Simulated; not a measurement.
# S8La4Cd2, a composed functional: a self-consistent calculation at fixed positions

Program: an electronic-structure code (development build), plane waves with its own PAW datasets. The cell is a known structure type with other elements put in, at an estimated volume, with no exact symmetry. It was generated, and needn't be a real material.

## Input

Lengths are in Å, energies in eV and positions fractional. Keys for the starting density, mixing and convergence are left out.

```yaml
crystal:
  lattice:
    - [0.19247326, 5.77450563, 5.94287238]
    - [6.25366605, 0.14378812, 5.99155852]
    - [6.09149483, 5.66101956, 0.30595934]
  atoms:
    - { symbol: S, position: [0.365281, 0.382111, 0.378716] }
    - { symbol: S, position: [0.369671, 0.884992, 0.876918] }
    - { symbol: S, position: [0.368494, 0.379636, 0.884098] }
    - { symbol: S, position: [0.857085, 0.388276, 0.869065] }
    - { symbol: S, position: [0.859937, 0.396326, 0.380757] }
    - { symbol: S, position: [0.860733, 0.880096, 0.866294] }
    - { symbol: S, position: [0.407529, 0.877126, 0.354207] }
    - { symbol: S, position: [0.86616, 0.867644, 0.392194] }
    - { symbol: La, position: [0.627927, 0.603397, 0.664221] }
    - { symbol: La, position: [0.1044, 0.626794, 0.625713] }
    - { symbol: La, position: [0.639967, 0.610298, 0.136571] }
    - { symbol: La, position: [0.609172, 0.138535, 0.620854] }
    - { symbol: Cd, position: [0.010689, 0.995388, 0.006952] }
    - { symbol: Cd, position: [0.246874, 0.248471, 0.261195] }
kpoints:
  mp_grid: { grid: [3, 3, 3], shift: [0.0, 0.0, 0.0] }
magnetization:
  spin_polarized: false
scf:
  occupations: { method: fermi_dirac }
  lower_state_search: "off"
hamiltonian:
  pseudopotentials: { kind: paw }
  xc: { exchange: { rpw86: 0.64, slater: 0.36 }, correlation: lyp }
basis:
  ecutwfc: 420
```

## Result

- Free energy: -48383.7138 eV per cell, -3455.9796 eV per atom (its zero depends on the PAW datasets)
- Energy extrapolated to zero smearing: -48383.7114 eV per cell
- Valence electrons: 132
- k-points at the start of the run: 14
- Spin: not polarised

Electrons near each atom are the smooth valence density's integral over a sphere (radii in Å: S 1.32, La 1.40, Cd 1.40). The spheres may overlap, only waves up to 11 Å⁻¹ are summed, and the values aren't ionic charges.

| Atom | Electrons |
|---|---|
| S 1 | 5.38 |
| S 2 | 5.38 |
| S 3 | 5.38 |
| S 4 | 5.51 |
| S 5 | 5.40 |
| S 6 | 5.32 |
| S 7 | 5.29 |
| S 8 | 5.41 |
| La 9 | 8.27 |
| La 10 | 8.17 |
| La 11 | 8.21 |
| La 12 | 8.18 |
| Cd 13 | 18.67 |
| Cd 14 | 18.71 |

Long-wave Fourier components of the smooth valence density, as its integral over the cell times exp(-iG·r), in electrons:

| h k l | d, Å | Re | Im |
|---|---|---|---|
| 1 1 1 | 6.985 | 8.32 | 3.67 |
| 0 1 0 | 6.749 | 3.70 | -6.42 |
| 1 0 0 | 6.700 | 5.62 | -4.90 |
| 0 0 1 | 6.516 | 5.70 | -5.90 |
| 0 1 1 | 6.068 | 0.40 | 0.81 |
| 1 1 0 | 5.802 | -2.39 | -1.12 |
| 1 0 1 | 5.642 | -2.07 | -0.99 |
| 1 2 1 | 4.324 | 31.9 | -1.43 |
| 1 1 2 | 4.138 | 31.8 | 0.77 |
| 2 1 1 | 4.138 | 31.3 | -4.81 |
| 1 -1 0 | 4.125 | 31.7 | -5.57 |
| 1 0 -1 | 4.074 | 31.0 | -0.14 |
| 0 1 -1 | 3.957 | 30.7 | 3.55 |
| 1 2 2 | 3.700 | 19.9 | -25.9 |

This state isn't known to be the ground state.
